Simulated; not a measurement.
# W2Te2, r2SCAN: a self-consistent calculation at fixed positions

Program: an electronic-structure code (development build), plane waves with its own PAW datasets. The cell is a known structure type with other elements put in, then strained and with its atoms displaced. It was generated, and needn't be a real material.

## Input

Lengths are in Å, energies in eV and positions fractional. Keys for the starting density, mixing and convergence are left out.

```yaml
crystal:
  lattice:
    - [4.090176, -0.017815, 0.062049]
    - [-2.060516, 3.604307, -0.015379]
    - [0.096806, 0.028186, 6.476957]
  atoms:
    - { symbol: W, position: [0.986595, 0.01094, 0.994985] }
    - { symbol: W, position: [0.021595, 0.026889, 0.507281] }
    - { symbol: Te, position: [0.337462, 0.685447, 0.248398] }
    - { symbol: Te, position: [0.666938, 0.331906, 0.747217] }
kpoints:
  mp_grid: { grid: [5, 5, 3], shift: [0.0, 0.0, 0.0] }
magnetization:
  spin_polarized: false
scf:
  occupations: { method: gaussian, width: 0.0854 }
  lower_state_search: "off"
hamiltonian:
  pseudopotentials: { kind: paw }
  xc: r2scan
basis:
  ecutwfc: 500
```

## Result

- Free energy: -34779.4146 eV per cell, -8694.8537 eV per atom (its zero depends on the PAW datasets)
- Energy extrapolated to zero smearing: -34779.3954 eV per cell
- Valence electrons: 60
- k-points at the start of the run: 38
- Spin: not polarised

Electrons near each atom are the smooth valence density's integral over a sphere (radii in Å: W 1.40, Te 1.40). The spheres may overlap, only waves up to 11 Å⁻¹ are summed, and the values aren't ionic charges.

| Atom | Electrons |
|---|---|
| W 1 | 12.22 |
| W 2 | 12.23 |
| Te 3 | 14.21 |
| Te 4 | 14.24 |

Long-wave Fourier components of the smooth valence density, as its integral over the cell times exp(-iG·r), in electrons:

| h k l | d, Å | Re | Im |
|---|---|---|---|
| 0 0 1 | 6.475 | -0.10 | 0.94 |
| 0 1 0 | 3.595 | 7.81 | -1.57 |
| 1 -1 0 | 3.568 | 5.64 | 1.16 |
| 1 0 0 | 3.541 | 6.28 | -0.29 |
| 0 0 2 | 3.237 | -4.03 | -0.79 |
| 0 1 1 | 3.155 | 17.6 | 0.71 |
| 1 -1 1 | 3.154 | 16.2 | 2.46 |
| 1 0 1 | 3.147 | -16.6 | 2.35 |
| 0 1 -1 | 3.131 | -17.2 | 1.35 |
| 1 -1 -1 | 3.096 | -16.1 | -0.11 |
| 1 0 -1 | 3.067 | 16.4 | 0.63 |
| 1 0 2 | 2.426 | 18.7 | -0.30 |
| 1 -1 2 | 2.424 | 19.0 | 1.39 |
| 0 1 2 | 2.416 | 17.3 | -1.66 |

This state isn't known to be the ground state.
